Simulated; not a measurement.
# TaCu3N2Sc2O4, a composed functional: a self-consistent calculation at fixed positions

Program: an electronic-structure code (development build), plane waves with its own PAW datasets. The cell is a stack of two films. It was generated, and needn't be a real material.

## Input

Lengths are in Å, energies in eV and positions fractional. Keys for the starting density, mixing and convergence are left out.

```yaml
crystal:
  lattice:
    - [3.224017, -0.03171, -0.00714]
    - [-1.63947, 2.846248, 0.020088]
    - [-0.04101, 0.109557, 18.727817]
  atoms:
    - { symbol: Ta, position: [0.597537, 0.594294, 0.203469] }
    - { symbol: Cu, position: [0.271937, 0.914624, 0.051353], spin: 1.0 }
    - { symbol: "N", position: [0.240011, 0.904461, 0.163645] }
    - { symbol: "N", position: [0.939193, 0.276714, 0.249435] }
    - { symbol: Cu, position: [0.658807, 0.024657, 0.934538], spin: 1.0 }
    - { symbol: Cu, position: [0.016102, 0.687034, 0.612774], spin: 1.0 }
    - { symbol: Sc, position: [0.362556, 0.350868, 0.767656] }
    - { symbol: Sc, position: [0.336593, 0.351365, 0.445851] }
    - { symbol: O, position: [0.677879, 0.045063, 0.827188] }
    - { symbol: O, position: [0.006593, 0.681617, 0.510119] }
    - { symbol: O, position: [0.638678, 0.991697, 0.391325] }
    - { symbol: O, position: [0.041746, 0.698348, 0.715476] }
kpoints:
  mp_grid: { grid: [6, 6, 1], shift: [0.5, 0.0, 0.5] }
magnetization:
  spin_polarized: true
scf:
  occupations: { method: fermi_dirac }
hamiltonian:
  pseudopotentials: { kind: paw }
  xc: { exchange: { pbe: 0.6, b88: 0.4 }, correlation: pbe }
basis:
  ecutwfc: 420
```

## Result

- Free energy: -37155.3675 eV per cell, -3096.2806 eV per atom (its zero depends on the PAW datasets)
- Energy extrapolated to zero smearing: -37155.2719 eV per cell
- Valence electrons: 126
- k-points at the start of the run: 18
- Spin: collinear, with every site's spin moment under 0.01 μB

Electrons near each atom are the smooth valence density's integral over a sphere (radii in Å: Ta 1.40, Cu 1.40, N 1.02, Sc 1.40, O 0.95). The spheres may overlap, only waves up to 11 Å⁻¹ are summed, and the values aren't ionic charges.

| Atom | Electrons |
|---|---|
| Ta 1 | 11.89 |
| Cu 2 | 18.21 |
| N 3 | 5.14 |
| N 4 | 4.93 |
| Cu 5 | 18.22 |
| Cu 6 | 18.56 |
| Sc 7 | 9.93 |
| Sc 8 | 9.82 |
| O 9 | 5.69 |
| O 10 | 5.66 |
| O 11 | 5.61 |
| O 12 | 5.74 |

Long-wave Fourier components of the smooth valence density, as its integral over the cell times exp(-iG·r), in electrons:

| h k l | d, Å | Re | Im |
|---|---|---|---|
| 0 0 1 | 18.727 | 8.99 | 7.26 |
| 0 0 2 | 9.363 | 9.38 | -10.5 |
| 0 0 3 | 6.242 | -0.74 | 2.44 |
| 0 0 4 | 4.682 | 4.10 | 12.2 |
| 0 0 5 | 3.745 | 20.1 | -8.65 |
| 0 0 6 | 3.121 | -25.1 | 3.26 |
| 0 1 0 | 2.830 | 16.2 | 17.5 |
| 1 -1 0 | 2.825 | -20.4 | -13.7 |
| 0 1 1 | 2.803 | 28.3 | -6.35 |
| 1 -1 -1 | 2.797 | -17.0 | 17.2 |
| 0 1 -1 | 2.793 | 35.4 | -2.98 |
| 1 -1 1 | 2.789 | -8.47 | 2.59 |
| 1 0 0 | 2.778 | -0.32 | -5.84 |
| 1 0 1 | 2.749 | -25.9 | 11.5 |

This state isn't known to be the ground state.
